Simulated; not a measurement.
# Si2Ir3Dy, r2SCAN: a self-consistent calculation at fixed positions

Program: an electronic-structure code (development build), plane waves with its own PAW datasets. The cell is a known structure type with other elements put in, at an estimated volume. It was generated, and needn't be a real material.

## Input

Lengths are in Å, energies in eV and positions fractional. Keys for the starting density, mixing and convergence are left out.

```yaml
crystal:
  lattice:
    - [5.8271, 0.0, 0.0]
    - [2.91355, -5.051985, 0.0]
    - [0.06996, 0.0, -3.339966]
  atoms:
    - { symbol: Si, position: [0.333, 0.334, 0.0] }
    - { symbol: Si, position: [0.667, 0.666, 0.0] }
    - { symbol: Ir, position: [0.5, 0.5, 0.5] }
    - { symbol: Ir, position: [0.0, 0.5, 0.5] }
    - { symbol: Ir, position: [0.5, 0.0, 0.5] }
    - { symbol: Dy, position: [0.0, 0.0, 0.0] }
kpoints:
  mp_grid: { grid: [4, 4, 5], shift: [0.0, 0.0, 0.0] }
magnetization:
  spin_polarized: false
scf:
  occupations: { method: gaussian, width: 0.2593 }
  lower_state_search: standard
hamiltonian:
  pseudopotentials: { kind: paw }
  xc: r2scan
basis:
  ecutwfc: 500
```

## Result

- Free energy: -47742.6588 eV per cell, -7957.1098 eV per atom (its zero depends on the PAW datasets)
- Energy extrapolated to zero smearing: -47742.4684 eV per cell
- Valence electrons: 79
- k-points at the start of the run: 27
- Spin: not polarised

Electrons near each atom are the smooth valence density's integral over a sphere (radii in Å: Si 1.40, Ir 1.40, Dy 1.40). The spheres may overlap, only waves up to 11 Å⁻¹ are summed, and the values aren't ionic charges.

| Atom | Electrons |
|---|---|
| Si 1 | 4.39 |
| Si 2 | 4.39 |
| Ir 3 | 16.33 |
| Ir 4 | 16.33 |
| Ir 5 | 16.32 |
| Dy 6 | 17.76 |

Long-wave Fourier components of the smooth valence density, as its integral over the cell times exp(-iG·r), in electrons:

| h k l | d, Å | Re | Im |
|---|---|---|---|
| 0 1 0 | 5.052 | -0.05 | 0.00 |
| 1 0 0 | 5.047 | -0.02 | 0.00 |
| 1 1 0 | 5.047 | -0.02 | 0.00 |
| 0 0 1 | 3.340 | -16.6 | 0.00 |
| 1 -1 0 | 2.916 | 4.39 | 0.00 |
| 1 2 0 | 2.916 | 4.39 | 0.00 |
| 2 1 0 | 2.913 | 4.38 | 0.00 |
| 1 0 1 | 2.809 | 20.5 | 0.00 |
| 1 1 1 | 2.809 | 20.5 | 0.00 |
| 0 1 1 | 2.786 | 20.3 | 0.00 |
| 0 1 -1 | 2.786 | 20.3 | 0.00 |
| 1 0 -1 | 2.762 | 20.2 | 0.00 |
| 1 1 -1 | 2.762 | 20.2 | 0.00 |
| 0 2 0 | 2.526 | 35.0 | 0.00 |

This state isn't known to be the ground state.
